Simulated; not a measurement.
# Si2Se2Zr2, LDA: a self-consistent calculation at fixed positions

Program: an electronic-structure code (development build), plane waves with its own PAW datasets. The cell is strained, with displaced atoms. It was generated, and needn't be a real material.

## Input

Lengths are in Å, energies in eV and positions fractional. Keys for the starting density, mixing and convergence are left out.

```yaml
crystal:
  lattice:
    - [3.582802, 0.048772, -0.005856]
    - [0.048772, 3.537849, -0.00311]
    - [-0.013509, -0.007174, 8.22375]
  atoms:
    - { symbol: Si, position: [0.042141, 0.050966, 0.988521] }
    - { symbol: Si, position: [0.463136, 0.485489, 0.952208] }
    - { symbol: Se, position: [0.518107, 0.05331, 0.622735] }
    - { symbol: Se, position: [0.006717, 0.477236, 0.383806] }
    - { symbol: Zr, position: [0.467302, 0.031116, 0.278659] }
    - { symbol: Zr, position: [0.092011, 0.526422, 0.722489] }
kpoints:
  mp_grid: { grid: [5, 5, 3], shift: [0.0, 0.0, 0.0] }
magnetization:
  spin_polarized: false
scf:
  occupations: { method: cold, width: 0.1308 }
  lower_state_search: "off"
hamiltonian:
  pseudopotentials: { kind: paw }
  xc: lda
basis:
  ecutwfc: 420
```

## Result

- Free energy: -20143.1477 eV per cell, -3357.1913 eV per atom (its zero depends on the PAW datasets)
- Energy extrapolated to zero smearing: -20143.1466 eV per cell
- Valence electrons: 64
- k-points at the start of the run: 38
- Spin: not polarised

Electrons near each atom are the smooth valence density's integral over a sphere (radii in Å: Si 1.40, Se 1.40, Zr 1.40). The spheres may overlap, only waves up to 11 Å⁻¹ are summed, and the values aren't ionic charges.

| Atom | Electrons |
|---|---|
| Si 1 | 3.62 |
| Si 2 | 3.80 |
| Se 3 | 15.45 |
| Se 4 | 15.41 |
| Zr 5 | 10.19 |
| Zr 6 | 10.56 |

Long-wave Fourier components of the smooth valence density, as the integral over the cell of the density times exp(-iG·r), in electrons:

| h k l | d, Å | Re | Im |
|---|---|---|---|
| 0 0 1 | 8.224 | -19.1 | 1.74 |
| 0 0 2 | 4.112 | -9.51 | 1.50 |
| 1 0 0 | 3.582 | -0.90 | -5.46 |
| 0 1 0 | 3.537 | -0.78 | -6.57 |
| 1 0 -1 | 3.288 | -1.27 | 3.81 |
| 1 0 1 | 3.280 | 1.05 | -4.73 |
| 0 1 -1 | 3.251 | 1.34 | 1.21 |
| 0 1 1 | 3.247 | -0.08 | 5.62 |
| 0 0 3 | 2.741 | 19.4 | -0.06 |
| 1 0 -2 | 2.705 | 0.41 | -13.3 |
| 1 0 2 | 2.696 | 2.76 | 19.9 |
| 0 1 -2 | 2.684 | 0.53 | 15.9 |
| 0 1 2 | 2.679 | -1.76 | -16.8 |
| 1 1 0 | 2.552 | -25.7 | 6.35 |

This state isn't known to be the ground state.
